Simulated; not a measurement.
# S4K2Fe2, PBE: a self-consistent calculation at fixed positions

Program: an electronic-structure code (development build), plane waves with its own PAW datasets. The cell is a known structure type with other elements put in, then strained and with its atoms displaced. It was generated, and needn't be a real material.

## Input

Lengths are in Å, energies in eV and positions fractional. Keys for the starting density, mixing and convergence are left out.

```yaml
crystal:
  lattice:
    - [0.055714, 0.008804, 5.254499]
    - [6.938888, 0.070045, 0.073292]
    - [3.500138, 5.802947, -2.580923]
  atoms:
    - { symbol: S, position: [0.998537, 0.239241, 0.003842] }
    - { symbol: S, position: [0.003885, 0.7633, 0.994305] }
    - { symbol: K, position: [0.320126, 0.67219, 0.658545] }
    - { symbol: K, position: [0.666667, 0.330506, 0.343714] }
    - { symbol: Fe, position: [0.244406, 0.996803, 0.997863] }
    - { symbol: Fe, position: [0.756503, 0.996843, 0.005743] }
    - { symbol: S, position: [0.651342, 0.852137, 0.298004] }
    - { symbol: S, position: [0.348206, 0.147167, 0.693641] }
kpoints:
  mp_grid: { grid: [4, 3, 3], shift: [0.0, 0.0, 0.5] }
magnetization:
  spin_polarized: false
scf:
  occupations: { method: fermi_dirac, width: 0.0581 }
  lower_state_search: "off"
hamiltonian:
  pseudopotentials: { kind: paw }
  xc: pbe
basis:
  ecutwfc: 420
```

## Result

- Free energy: -15650.5376 eV per cell, -1956.3172 eV per atom (its zero depends on the PAW datasets)
- Energy extrapolated to zero smearing: -15650.4900 eV per cell
- Valence electrons: 74
- k-points at the start of the run: 19
- Spin: not polarised

Electrons near each atom are the smooth valence density's integral over a sphere (radii in Å: S 1.32, K 1.40, Fe 1.40). The spheres may overlap, only waves up to 11 Å⁻¹ are summed, and the values aren't ionic charges.

| Atom | Electrons |
|---|---|
| S 1 | 5.46 |
| S 2 | 5.52 |
| K 3 | 7.79 |
| K 4 | 7.79 |
| Fe 5 | 16.41 |
| Fe 6 | 16.40 |
| S 7 | 5.44 |
| S 8 | 5.38 |

Long-wave Fourier components of the smooth valence density, as its integral over the cell times exp(-iG·r), in electrons:

| h k l | d, Å | Re | Im |
|---|---|---|---|
| 0 1 1 | 5.999 | 28.1 | 0.52 |
| 0 1 0 | 5.893 | 28.6 | 0.62 |
| 0 0 1 | 5.771 | 27.3 | -0.28 |
| 1 0 0 | 4.787 | -1.54 | -0.36 |
| 1 0 -1 | 4.776 | -2.57 | -0.29 |
| 1 1 0 | 4.231 | 6.42 | 0.39 |
| 1 -1 -1 | 4.146 | 5.24 | 0.95 |
| 0 2 1 | 3.468 | 35.6 | 0.71 |
| 1 1 1 | 3.437 | -2.11 | -0.10 |
| 0 1 2 | 3.394 | 29.3 | -0.66 |
| 1 1 -1 | 3.389 | -2.97 | -0.29 |
| 1 -1 -2 | 3.383 | -4.14 | -0.50 |
| 1 -1 0 | 3.352 | -2.97 | -0.33 |
| 0 1 -1 | 3.336 | 29.8 | 0.89 |

This state isn't known to be the ground state.
